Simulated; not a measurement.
# DyCl2, PBE: a self-consistent calculation at fixed positions

Program: an electronic-structure code (development build), plane waves with its own PAW datasets. The cell is a known structure type with other elements put in, then strained and with its atoms displaced. It was generated, and needn't be a real material.

## Input

Lengths are in Å, energies in eV and positions fractional. Keys for the starting density, mixing and convergence are left out.

```yaml
crystal:
  lattice:
    - [0.000197, 3.422185, 3.424495]
    - [3.423709, -0.000146, 3.424837]
    - [3.425408, 3.424227, -0.001845]
  atoms:
    - { symbol: Dy, position: [0.067881, 0.002288, 0.017146] }
    - { symbol: Cl, position: [0.322752, 0.252447, 0.180678] }
    - { symbol: Cl, position: [0.741959, 0.744487, 0.822359] }
kpoints:
  mp_grid: { grid: [5, 5, 5], shift: [0.0, 0.0, 0.0] }
magnetization:
  spin_polarized: false
scf:
  occupations: { method: fermi_dirac }
  lower_state_search: "off"
hamiltonian:
  pseudopotentials: { kind: paw }
  xc: pbe
basis:
  ecutwfc: 420
```

## Result

- Free energy: -12767.1885 eV per cell, -4255.7295 eV per atom (its zero depends on the PAW datasets)
- Energy extrapolated to zero smearing: -12766.7841 eV per cell
- Valence electrons: 34
- k-points at the start of the run: 63
- Spin: not polarised

Electrons near each atom are the smooth valence density's integral over a sphere (radii in Å: Dy 1.40, Cl 1.28). The spheres may overlap, only waves up to 11 Å⁻¹ are summed, and the values aren't ionic charges.

| Atom | Electrons |
|---|---|
| Dy 1 | 17.89 |
| Cl 2 | 6.29 |
| Cl 3 | 6.28 |

Long-wave Fourier components of the smooth valence density, as the integral over the cell of the density times exp(-iG·r), in electrons:

| h k l | d, Å | Re | Im |
|---|---|---|---|
| 0 0 1 | 3.956 | 19.0 | -1.65 |
| 0 1 0 | 3.954 | 14.7 | -0.22 |
| 1 1 1 | 3.954 | 11.2 | -7.47 |
| 1 0 0 | 3.953 | 11.2 | -5.69 |
| 1 1 0 | 3.426 | 4.63 | -4.41 |
| 0 1 1 | 3.425 | 6.12 | -1.71 |
| 1 0 1 | 3.423 | 3.89 | -5.37 |
| 1 0 -1 | 2.422 | 14.0 | -4.11 |
| 0 1 -1 | 2.422 | 15.1 | 1.10 |
| 1 1 2 | 2.422 | 12.5 | -7.47 |
| 1 2 1 | 2.421 | 13.8 | -6.68 |
| 2 1 1 | 2.421 | 10.4 | -10.8 |
| 1 -1 0 | 2.420 | 14.5 | -5.31 |
| 1 1 -1 | 2.066 | 6.68 | -2.65 |

This state isn't known to be the ground state. Spin polarisation was switched off, and a magnetic state may lie much lower.
